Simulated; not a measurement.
# BaF6Cr, r2SCAN: a self-consistent calculation at fixed positions

Program: an electronic-structure code (development build), plane waves with its own PAW datasets. The cell is a slab in vacuum. It was generated, and needn't be a real material.

## Input

Lengths are in Å, energies in eV and positions fractional. Keys for the starting density, mixing and convergence are left out.

```yaml
crystal:
  lattice:
    - [4.83, 0.0, 0.0]
    - [-0.719079, -4.766281, 0.0]
    - [0.0, 0.0, 20.47050823]
  atoms:
    - { symbol: Ba, position: [0.364567, 0.35884, 0.58476849] }
    - { symbol: F, position: [0.795729, 0.151804, 0.53154557] }
    - { symbol: F, position: [0.223993, 0.206412, 0.44991246] }
    - { symbol: F, position: [0.172956, 0.784315, 0.53275088] }
    - { symbol: F, position: [0.074812, 0.726686, 0.41523151] }
    - { symbol: F, position: [0.727416, 0.077317, 0.41806954] }
    - { symbol: F, position: [0.675043, 0.659184, 0.49562306] }
    - { symbol: Cr, position: [0.943355, 0.92504, 0.47247168] }
kpoints:
  mp_grid: { grid: [4, 4, 1], shift: [0.5, 0.0, 0.0] }
magnetization:
  spin_polarized: true
scf:
  occupations: { method: fermi_dirac, width: 0.0352 }
hamiltonian:
  pseudopotentials: { kind: paw }
  xc: r2scan
efield:
  axis: 3
  dipole_correction: true
basis:
  ecutwfc: 500
```

## Result

- Free energy: -14210.4217 eV per cell, -1776.3027 eV per atom (its zero depends on the PAW datasets)
- Energy extrapolated to zero smearing: -14210.4121 eV per cell
- Valence electrons: 66
- k-points at the start of the run: 8
- Spin: collinear
- Total spin moment of the cell: about 2.0 μB

Electrons near each atom are the smooth valence density's integral over a sphere (radii in Å: Ba 1.40, F 0.96, Cr 1.40). The spheres may overlap, only waves up to 11 Å⁻¹ are summed, and the values aren't ionic charges. The spin moments are the program's own, from other spheres that don't overlap.

| Atom | Electrons | Spin moment, μB |
|---|---|---|
| Ba 1 | 7.27 | 0.01 |
| F 2 | 6.77 | 0.01 |
| F 3 | 6.70 | 0.00 |
| F 4 | 6.77 | 0.01 |
| F 5 | 6.71 | -0.01 |
| F 6 | 6.68 | -0.01 |
| F 7 | 6.78 | 0.01 |
| Cr 8 | 15.96 | 1.32 |

Long-wave Fourier components of the smooth valence density, as its integral over the cell times exp(-iG·r), in electrons:

| h k l | d, Å | Re | Im |
|---|---|---|---|
| 0 0 1 | 20.471 | -61.3 | -4.23 |
| 0 0 2 | 10.235 | 48.8 | 8.04 |
| 0 0 3 | 6.824 | -32.5 | -10.4 |
| 0 0 4 | 5.118 | 16.6 | 10.5 |
| 1 0 0 | 4.776 | 14.3 | 2.71 |
| 0 1 0 | 4.766 | 14.4 | 4.01 |
| 1 0 1 | 4.651 | -11.1 | -8.63 |
| 1 0 -1 | 4.651 | -16.5 | 2.25 |
| 0 1 1 | 4.642 | -11.0 | -9.69 |
| 0 1 -1 | 4.642 | -16.8 | 0.91 |
| 1 0 2 | 4.328 | 8.03 | 13.7 |
| 1 0 -2 | 4.328 | 16.7 | -4.86 |
| 0 1 2 | 4.321 | 7.88 | 14.4 |
| 0 1 -2 | 4.321 | 17.0 | -3.77 |

This state isn't known to be the ground state.
